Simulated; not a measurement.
# Zn7F16, PBE: a self-consistent calculation at fixed positions

Program: an electronic-structure code (development build), plane waves with its own PAW datasets. The cell is a crystal's, with a point defect. It was generated, and needn't be a real material.

## Input

Lengths are in Å, energies in eV and positions fractional. Keys for the starting density, mixing and convergence are left out.

```yaml
crystal:
  lattice:
    - [4.65427146, 4.65427146, 0.0]
    - [-4.65427146, 4.65427146, 0.0]
    - [0.0, 0.0, 6.14363832]
  atoms:
    - { symbol: Zn, position: [0.0, 0.0, 0.5] }
    - { symbol: Zn, position: [0.5, 0.5, 0.0] }
    - { symbol: Zn, position: [0.5, 0.5, 0.5] }
    - { symbol: Zn, position: [0.5, 0.0, 0.25] }
    - { symbol: Zn, position: [0.5, 0.0, 0.75] }
    - { symbol: Zn, position: [0.0, 0.5, 0.25] }
    - { symbol: Zn, position: [0.0, 0.5, 0.75] }
    - { symbol: F, position: [0.309267517, 0.0, 0.0] }
    - { symbol: F, position: [0.304, 0.0, 0.5] }
    - { symbol: F, position: [0.804, 0.5, 0.0] }
    - { symbol: F, position: [0.804, 0.5, 0.5] }
    - { symbol: F, position: [0.690732483, 0.0, 0.0] }
    - { symbol: F, position: [0.696, 0.0, 0.5] }
    - { symbol: F, position: [0.196, 0.5, 0.0] }
    - { symbol: F, position: [0.196, 0.5, 0.5] }
    - { symbol: F, position: [0.5, 0.696, 0.25] }
    - { symbol: F, position: [0.5, 0.696, 0.75] }
    - { symbol: F, position: [0.0, 0.199387924, 0.254321332] }
    - { symbol: F, position: [0.0, 0.199387924, 0.745678668] }
    - { symbol: F, position: [0.5, 0.304, 0.25] }
    - { symbol: F, position: [0.5, 0.304, 0.75] }
    - { symbol: F, position: [0.0, 0.800612076, 0.254321332] }
    - { symbol: F, position: [0.0, 0.800612076, 0.745678668] }
kpoints:
  mp_grid: { grid: [3, 3, 3], shift: [0.0, 0.0, 0.0] }
magnetization:
  spin_polarized: true
  initial_magnetization: 1.0
scf:
  occupations: { method: gaussian, width: 0.0113 }
hamiltonian:
  pseudopotentials: { kind: paw }
  xc: pbe
basis:
  ecutwfc: 420
total_charge: -1
```

## Result

- Free energy: -36166.1900 eV per cell, -1572.4430 eV per atom (its zero depends on the PAW datasets)
- Energy extrapolated to zero smearing: -36166.1894 eV per cell
- Valence electrons: 197
- k-points at the start of the run: 8
- Spin: collinear
- Total spin moment of the cell: about 1.0 μB

Electrons near each atom are the smooth valence density's integral over a sphere (radii in Å: Zn 1.40, F 0.96). The spheres may overlap, only waves up to 11 Å⁻¹ are summed, and the values aren't ionic charges. The spin moments are the program's own, from other spheres that don't overlap.

| Atom | Electrons | Spin moment, μB |
|---|---|---|
| Zn 1 | 11.72 | 0.10 |
| Zn 2 | 11.76 | 0.01 |
| Zn 3 | 11.79 | 0.00 |
| Zn 4 | 11.82 | 0.03 |
| Zn 5 | 11.82 | 0.03 |
| Zn 6 | 11.80 | 0.06 |
| Zn 7 | 11.80 | 0.06 |
| F 8 | 6.68 | 0.11 |
| F 9 | 6.75 | 0.02 |
| F 10 | 6.75 | 0.02 |
| F 11 | 6.76 | 0.01 |
| F 12 | 6.68 | 0.11 |
| F 13 | 6.75 | 0.02 |
| F 14 | 6.75 | 0.02 |
| F 15 | 6.76 | 0.01 |
| F 16 | 6.76 | 0.00 |
| F 17 | 6.76 | 0.00 |
| F 18 | 6.68 | 0.09 |
| F 19 | 6.68 | 0.09 |
| F 20 | 6.76 | 0.00 |
| F 21 | 6.76 | 0.00 |
| F 22 | 6.68 | 0.09 |
| F 23 | 6.68 | 0.09 |

Long-wave Fourier components of the smooth valence density, as its integral over the cell times exp(-iG·r), in electrons:

| h k l | d, Å | Re | Im |
|---|---|---|---|
| 0 1 0 | 6.582 | -11.1 | 0.00 |
| 1 0 0 | 6.582 | -11.0 | 0.00 |
| 0 0 1 | 6.144 | -11.2 | 0.00 |
| 1 1 0 | 4.654 | -10.8 | 0.00 |
| 1 -1 0 | 4.654 | -10.8 | 0.00 |
| 0 1 1 | 4.491 | -9.83 | 0.00 |
| 0 1 -1 | 4.491 | -9.83 | 0.00 |
| 1 0 1 | 4.491 | -10.8 | 0.00 |
| 1 0 -1 | 4.491 | -10.8 | 0.00 |
| 1 1 1 | 3.710 | -9.69 | 0.00 |
| 1 1 -1 | 3.710 | -9.69 | 0.00 |
| 1 -1 1 | 3.710 | -9.69 | 0.00 |
| 1 -1 -1 | 3.710 | -9.69 | 0.00 |
| 0 2 0 | 3.291 | 70.4 | 0.00 |

This state isn't known to be the ground state.
